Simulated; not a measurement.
# Na2As4In2K4, BLYP: a self-consistent calculation at fixed positions

Program: an electronic-structure code (development build), plane waves with its own PAW datasets. The cell is strained, with displaced atoms. It was generated, and needn't be a real material.

## Input

Lengths are in Å, energies in eV and positions fractional. Keys for the starting density, mixing and convergence are left out.

```yaml
crystal:
  lattice:
    - [0.002229, -0.037818, 6.870284]
    - [6.832298, -0.001101, 0.002225]
    - [3.413792, 7.732046, -3.476648]
  atoms:
    - { symbol: Na, position: [0.227345, 0.003988, 0.98629] }
    - { symbol: Na, position: [0.743746, 0.986344, 0.009255] }
    - { symbol: As, position: [0.64735, 0.593785, 0.235403] }
    - { symbol: As, position: [0.401466, 0.371243, 0.807276] }
    - { symbol: As, position: [0.891429, 0.828207, 0.788269] }
    - { symbol: As, position: [0.097627, 0.213566, 0.184749] }
    - { symbol: In, position: [0.756255, 0.496872, 0.999664] }
    - { symbol: In, position: [0.235202, 0.500833, 0.001256] }
    - { symbol: K, position: [0.815052, 0.413349, 0.641266] }
    - { symbol: K, position: [0.15553, 0.581372, 0.345952] }
    - { symbol: K, position: [0.663572, 0.045837, 0.351427] }
    - { symbol: K, position: [0.329567, 0.951048, 0.64917] }
kpoints:
  mp_grid: { grid: [3, 3, 3], shift: [0.5, 0.0, 0.0] }
magnetization:
  spin_polarized: false
scf:
  occupations: { method: fermi_dirac }
  lower_state_search: "off"
hamiltonian:
  pseudopotentials: { kind: paw }
  xc: blyp
basis:
  ecutwfc: 420
```

## Result

- Free energy: -39853.4694 eV per cell, -3321.1225 eV per atom (its zero depends on the PAW datasets)
- Energy extrapolated to zero smearing: -39853.4686 eV per cell
- Valence electrons: 140
- k-points at the start of the run: 14
- Spin: not polarised

Electrons near each atom are the smooth valence density's integral over a sphere (radii in Å: Na 1.40, As 1.40, In 1.40, K 1.40). The spheres may overlap, only waves up to 11 Å⁻¹ are summed, and the values aren't ionic charges.

| Atom | Electrons |
|---|---|
| Na 1 | 8.31 |
| Na 2 | 8.32 |
| As 3 | 13.98 |
| As 4 | 14.01 |
| As 5 | 14.03 |
| As 6 | 14.17 |
| In 7 | 11.51 |
| In 8 | 11.50 |
| K 9 | 7.85 |
| K 10 | 7.85 |
| K 11 | 7.83 |
| K 12 | 7.82 |

Long-wave Fourier components of the smooth valence density, as the integral over the cell of the density times exp(-iG·r), in electrons:

| h k l | d, Å | Re | Im |
|---|---|---|---|
| 0 0 1 | 7.713 | 36.6 | -0.29 |
| 1 0 -1 | 6.302 | 0.96 | -0.54 |
| 1 0 0 | 6.250 | 4.43 | 4.43 |
| 0 1 0 | 6.248 | -16.0 | -3.28 |
| 0 1 1 | 6.246 | -13.0 | 2.03 |
| 1 1 0 | 4.846 | -8.55 | 0.52 |
| 1 -1 -1 | 4.843 | 0.14 | -1.45 |
| 1 0 -2 | 4.139 | 1.78 | 1.93 |
| 1 1 -1 | 4.118 | 22.7 | -2.62 |
| 1 -1 -2 | 4.115 | -27.0 | 0.07 |
| 0 1 -1 | 4.109 | -1.74 | -9.84 |
| 0 1 2 | 4.108 | -4.19 | -3.93 |
| 1 0 1 | 4.095 | 7.51 | -5.64 |
| 1 1 1 | 4.089 | -25.3 | 6.28 |

This state isn't known to be the ground state.
